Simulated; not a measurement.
# PtCoF6, PBE with spin-orbit coupling: a self-consistent calculation at fixed positions

Program: an electronic-structure code (development build), plane waves with its own PAW datasets. The cell is strained, with displaced atoms. It was generated, and needn't be a real material.

## Input

Lengths are in Å, energies in eV and positions fractional. Keys for the starting density, mixing and convergence are left out.

```yaml
crystal:
  lattice:
    - [5.303881, -0.035037, -0.046641]
    - [-2.682283, 4.392337, 0.016532]
    - [-0.022713, -2.923759, 4.351014]
  atoms:
    - { symbol: Pt, position: [0.000939, 0.999133, 0.009239] }
    - { symbol: Co, position: [0.48209, 0.98587, 0.518639], spin: 3, spin_axis: [0.99994, -0.00661, -0.00879] }
    - { symbol: F, position: [0.255442, 0.88206, 0.736477] }
    - { symbol: F, position: [0.863379, 0.118032, 0.758925] }
    - { symbol: F, position: [0.628008, 0.507352, 0.755057] }
    - { symbol: F, position: [0.740464, 0.104942, 0.256704] }
    - { symbol: F, position: [0.129765, 0.885828, 0.220497] }
    - { symbol: F, position: [0.368509, 0.465168, 0.257401] }
kpoints:
  mp_grid: { grid: [4, 5, 4], shift: [0.5, 0.5, 0.5] }
magnetization:
  noncollinear: true
  spin_orbit: true
scf:
  occupations: { method: methfessel_paxton, width: 0.0117 }
hamiltonian:
  pseudopotentials: { kind: paw_fr }
  xc: pbe
basis:
  ecutwfc: 420
```

## Result

- Free energy: -22528.4428 eV per cell, -2816.0554 eV per atom (its zero depends on the PAW datasets)
- Energy extrapolated to zero smearing: -22528.4428 eV per cell
- Valence electrons: 77
- k-points at the start of the run: 80
- Spin: spinor wavefunctions
- Total spin moment of the cell: about (0.8, 2.4, -1.5) μB

Electrons near each atom are the smooth valence density's integral over a sphere (radii in Å: Pt 1.40, Co 1.39, F 0.96). The spheres may overlap, only waves up to 11 Å⁻¹ are summed, and the values aren't ionic charges. The spin moments are the program's own, under a smooth weight round each atom that overlaps its neighbours', so an atom can show some of a neighbour's spin and they needn't add up to the total.

| Atom | Electrons | Spin moment (x, y, z), μB |
|---|---|---|
| Pt 1 | 18.06 | 0.03, 0.01, -0.01 |
| Co 2 | 17.07 | 0.68, 2.08, -1.30 |
| F 3 | 6.78 | 0.10, 0.28, -0.18 |
| F 4 | 6.75 | 0.05, 0.13, -0.08 |
| F 5 | 6.77 | 0.04, 0.10, -0.07 |
| F 6 | 6.70 | 0.04, 0.09, -0.06 |
| F 7 | 6.89 | 0.03, 0.07, -0.05 |
| F 8 | 6.81 | 0.03, 0.09, -0.06 |

Long-wave Fourier components of the smooth valence density, as the integral over the cell of the density times exp(-iG·r), in electrons:

| h k l | d, Å | Re | Im |
|---|---|---|---|
| 0 0 1 | 4.346 | 0.02 | 0.99 |
| 1 -1 0 | 4.326 | 0.58 | -0.94 |
| 1 0 0 | 4.237 | -1.42 | -1.52 |
| 0 1 -1 | 4.152 | 1.48 | -1.12 |
| 1 0 -1 | 3.739 | 32.2 | 3.84 |
| 1 -1 1 | 3.713 | 30.6 | -4.16 |
| 0 1 0 | 3.627 | 31.6 | 0.47 |
| 1 -1 -1 | 2.670 | 17.6 | 2.36 |
| 2 -1 0 | 2.651 | 5.66 | 1.16 |
| 1 0 1 | 2.619 | 17.0 | -0.67 |
| 0 1 -2 | 2.618 | 12.7 | 7.71 |
| 1 -2 1 | 2.570 | 8.97 | -2.71 |
| 1 1 -1 | 2.541 | 5.86 | 2.60 |
| 2 -1 -1 | 2.283 | 18.7 | -2.91 |

This state isn't known to be the ground state.
